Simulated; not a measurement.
# DyCsS2, PBE: a self-consistent calculation at fixed positions

Program: an electronic-structure code (development build), plane waves with its own PAW datasets. The cell is a known structure type with other elements put in, then strained and with its atoms displaced. It was generated, and needn't be a real material.

## Input

Lengths are in Å, energies in eV and positions fractional. Keys for the starting density, mixing and convergence are left out.

```yaml
crystal:
  lattice:
    - [4.127069, -0.012307, -0.029238]
    - [-2.074193, 3.59991, 0.034496]
    - [-2.122094, 1.247252, 7.772169]
  atoms:
    - { symbol: Dy, position: [0.492236, 0.503052, 0.49651] }
    - { symbol: Cs, position: [0.994785, 0.002686, 0.996683] }
    - { symbol: S, position: [0.239821, 0.773474, 0.69996] }
    - { symbol: S, position: [0.760676, 0.227804, 0.305473] }
kpoints:
  mp_grid: { grid: [5, 5, 3], shift: [0.5, 0.0, 0.5] }
magnetization:
  spin_polarized: false
scf:
  occupations: { method: fermi_dirac }
  lower_state_search: "off"
hamiltonian:
  pseudopotentials: { kind: paw }
  xc: pbe
basis:
  ecutwfc: 420
```

## Result

- Free energy: -18083.2764 eV per cell, -4520.8191 eV per atom (its zero depends on the PAW datasets)
- Energy extrapolated to zero smearing: -18082.8852 eV per cell
- Valence electrons: 41
- k-points at the start of the run: 38
- Spin: not polarised

Electrons near each atom are the smooth valence density's integral over a sphere (radii in Å: Dy 1.40, Cs 1.40, S 1.32). The spheres may overlap, only waves up to 11 Å⁻¹ are summed, and the values aren't ionic charges.

| Atom | Electrons |
|---|---|
| Dy 1 | 17.77 |
| Cs 2 | 6.72 |
| S 3 | 5.31 |
| S 4 | 5.33 |

Long-wave Fourier components of the smooth valence density, as the integral over the cell of the density times exp(-iG·r), in electrons:

| h k l | d, Å | Re | Im |
|---|---|---|---|
| 0 0 1 | 7.750 | -14.4 | -0.18 |
| 0 0 2 | 3.875 | 13.1 | 1.03 |
| 1 -1 -1 | 3.555 | -9.10 | -0.52 |
| 0 1 0 | 3.546 | -8.95 | 0.19 |
| 1 0 0 | 3.525 | -9.47 | -0.55 |
| 0 1 1 | 3.444 | 11.1 | 0.19 |
| 1 0 -1 | 3.419 | 11.2 | 0.32 |
| 1 -1 0 | 3.411 | 11.0 | 1.10 |
| 1 -1 -2 | 3.078 | 21.1 | 0.53 |
| 0 1 -1 | 3.042 | 20.7 | -0.57 |
| 1 0 1 | 3.033 | 20.8 | 0.96 |
| 0 1 2 | 2.859 | -7.08 | -0.33 |
| 1 0 -2 | 2.841 | -6.78 | 0.01 |
| 1 -1 1 | 2.816 | -6.98 | -0.95 |

This state isn't known to be the ground state. Spin polarisation was switched off, and a magnetic state may lie much lower.
